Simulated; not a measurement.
# Cr2Na4F8, PBE: a self-consistent calculation at fixed positions

Program: an electronic-structure code (development build), plane waves with its own PAW datasets. The cell is strained, with displaced atoms. It was generated, and needn't be a real material.

## Input

Lengths are in Å, energies in eV and positions fractional. Keys for the starting density, mixing and convergence are left out.

```yaml
crystal:
  lattice:
    - [3.283739, 0.014103, 0.185352]
    - [0.040223, 9.4714, -0.384156]
    - [0.036973, -0.228807, 5.723262]
  atoms:
    - { symbol: Cr, position: [0.030975, 0.001783, 0.020252] }
    - { symbol: Cr, position: [0.964637, 0.497481, 0.490713] }
    - { symbol: Na, position: [0.519584, 0.181127, 0.442758] }
    - { symbol: Na, position: [0.496433, 0.674775, 0.063537] }
    - { symbol: Na, position: [0.473443, 0.815561, 0.555305] }
    - { symbol: Na, position: [0.503576, 0.320692, 0.923916] }
    - { symbol: F, position: [0.587154, 0.440825, 0.276189] }
    - { symbol: F, position: [0.440757, 0.95754, 0.244383] }
    - { symbol: F, position: [0.434032, 0.557641, 0.713017] }
    - { symbol: F, position: [0.552868, 0.041466, 0.754031] }
    - { symbol: F, position: [0.987429, 0.19844, 0.150326] }
    - { symbol: F, position: [0.976298, 0.690512, 0.359426] }
    - { symbol: F, position: [0.030946, 0.815308, 0.87526] }
    - { symbol: F, position: [0.03124, 0.306009, 0.637531] }
kpoints:
  mp_grid: { grid: [6, 2, 3], shift: [0.0, 0.5, 0.0] }
magnetization:
  spin_polarized: false
scf:
  occupations: { method: fermi_dirac }
  lower_state_search: "off"
hamiltonian:
  pseudopotentials: { kind: paw }
  xc: pbe
basis:
  ecutwfc: 420
```

## Result

- Free energy: -19176.0761 eV per cell, -1369.7197 eV per atom (its zero depends on the PAW datasets)
- Energy extrapolated to zero smearing: -19175.7564 eV per cell
- Valence electrons: 120
- k-points at the start of the run: 18
- Spin: not polarised

Electrons near each atom are the smooth valence density's integral over a sphere (radii in Å: Cr 1.40, Na 1.40, F 0.96). The spheres may overlap, only waves up to 11 Å⁻¹ are summed, and the values aren't ionic charges.

| Atom | Electrons |
|---|---|
| Cr 1 | 13.55 |
| Cr 2 | 13.60 |
| Na 3 | 8.46 |
| Na 4 | 8.34 |
| Na 5 | 8.41 |
| Na 6 | 8.34 |
| F 7 | 6.75 |
| F 8 | 6.71 |
| F 9 | 6.71 |
| F 10 | 6.68 |
| F 11 | 6.74 |
| F 12 | 6.73 |
| F 13 | 6.75 |
| F 14 | 6.73 |

Long-wave Fourier components of the smooth valence density, as its integral over the cell times exp(-iG·r), in electrons:

| h k l | d, Å | Re | Im |
|---|---|---|---|
| 0 1 0 | 9.448 | -0.02 | -0.70 |
| 0 0 1 | 5.698 | -2.82 | -2.58 |
| 0 1 -1 | 5.064 | 20.2 | 1.41 |
| 0 2 0 | 4.724 | 4.92 | 0.37 |
| 0 1 1 | 4.713 | 19.6 | 0.04 |
| 0 2 -1 | 3.791 | 6.41 | 1.96 |
| 0 2 1 | 3.500 | -7.10 | -0.84 |
| 1 0 0 | 3.282 | -6.31 | -0.49 |
| 0 3 0 | 3.149 | 3.21 | 1.02 |
| 1 1 0 | 3.111 | 4.21 | -5.66 |
| 1 -1 0 | 3.090 | -4.91 | -4.57 |
| 1 0 1 | 2.925 | 6.08 | -7.01 |
| 0 3 -1 | 2.856 | 31.8 | 1.24 |
| 0 0 2 | 2.849 | 11.8 | -1.02 |

This state isn't known to be the ground state.
